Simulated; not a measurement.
# Te4Pd2Cl2, r2SCAN: a self-consistent calculation at fixed positions

Program: an electronic-structure code (development build), plane waves with its own PAW datasets. The cell is a known structure type with other elements put in, then strained and with its atoms displaced. It was generated, and needn't be a real material.

## Input

Lengths are in Å, energies in eV and positions fractional. Keys for the starting density, mixing and convergence are left out.

```yaml
crystal:
  lattice:
    - [3.955806, 0.100759, -0.062021]
    - [1.829183, -5.707147, -0.017701]
    - [0.13535, 0.019678, -8.722835]
  atoms:
    - { symbol: Te, position: [0.663177, 0.759364, 0.926016] }
    - { symbol: Te, position: [0.349026, 0.245969, 0.472433] }
    - { symbol: Te, position: [0.418588, 0.18295, 0.052936] }
    - { symbol: Te, position: [0.693263, 0.717548, 0.586417] }
    - { symbol: Pd, position: [0.072044, 0.783118, 0.750706] }
    - { symbol: Pd, position: [0.991222, 0.125957, 0.260742] }
    - { symbol: Cl, position: [0.897452, 0.294174, 0.747408] }
    - { symbol: Cl, position: [0.167377, 0.71214, 0.236778] }
kpoints:
  mp_grid: { grid: [5, 3, 2], shift: [0.0, 0.5, 0.5] }
magnetization:
  spin_polarized: false
scf:
  occupations: { method: fermi_dirac }
  lower_state_search: "off"
hamiltonian:
  pseudopotentials: { kind: paw }
  xc: r2scan
basis:
  ecutwfc: 500
```

## Result

- Free energy: -44117.5494 eV per cell, -5514.6937 eV per atom (its zero depends on the PAW datasets)
- Energy extrapolated to zero smearing: -44117.4744 eV per cell
- Valence electrons: 114
- k-points at the start of the run: 15
- Spin: not polarised

Electrons near each atom are the smooth valence density's integral over a sphere (radii in Å: Te 1.40, Pd 1.40, Cl 1.28). The spheres may overlap, only waves up to 11 Å⁻¹ are summed, and the values aren't ionic charges.

| Atom | Electrons |
|---|---|
| Te 1 | 14.37 |
| Te 2 | 13.94 |
| Te 3 | 14.08 |
| Te 4 | 14.27 |
| Pd 5 | 17.95 |
| Pd 6 | 17.32 |
| Cl 7 | 6.20 |
| Cl 8 | 6.20 |

Long-wave Fourier components of the smooth valence density, as its integral over the cell times exp(-iG·r), in electrons:

| h k l | d, Å | Re | Im |
|---|---|---|---|
| 0 0 1 | 8.720 | -0.67 | 6.90 |
| 0 1 0 | 5.752 | 15.3 | 5.20 |
| 0 1 -1 | 4.809 | 39.4 | 13.8 |
| 0 1 1 | 4.794 | -26.2 | -6.78 |
| 0 0 2 | 4.360 | -5.41 | -3.23 |
| 1 0 0 | 3.796 | 5.87 | -0.97 |
| 1 1 0 | 3.679 | -13.7 | 2.28 |
| 1 0 1 | 3.521 | -17.2 | 2.56 |
| 0 1 -2 | 3.480 | -6.51 | -11.1 |
| 0 1 2 | 3.469 | -6.47 | -8.68 |
| 1 0 -1 | 3.442 | 6.91 | 2.93 |
| 1 1 1 | 3.424 | -4.65 | -6.13 |
| 1 1 -1 | 3.356 | 3.67 | 8.78 |
| 1 0 2 | 2.908 | -40.6 | 6.69 |

This state isn't known to be the ground state.
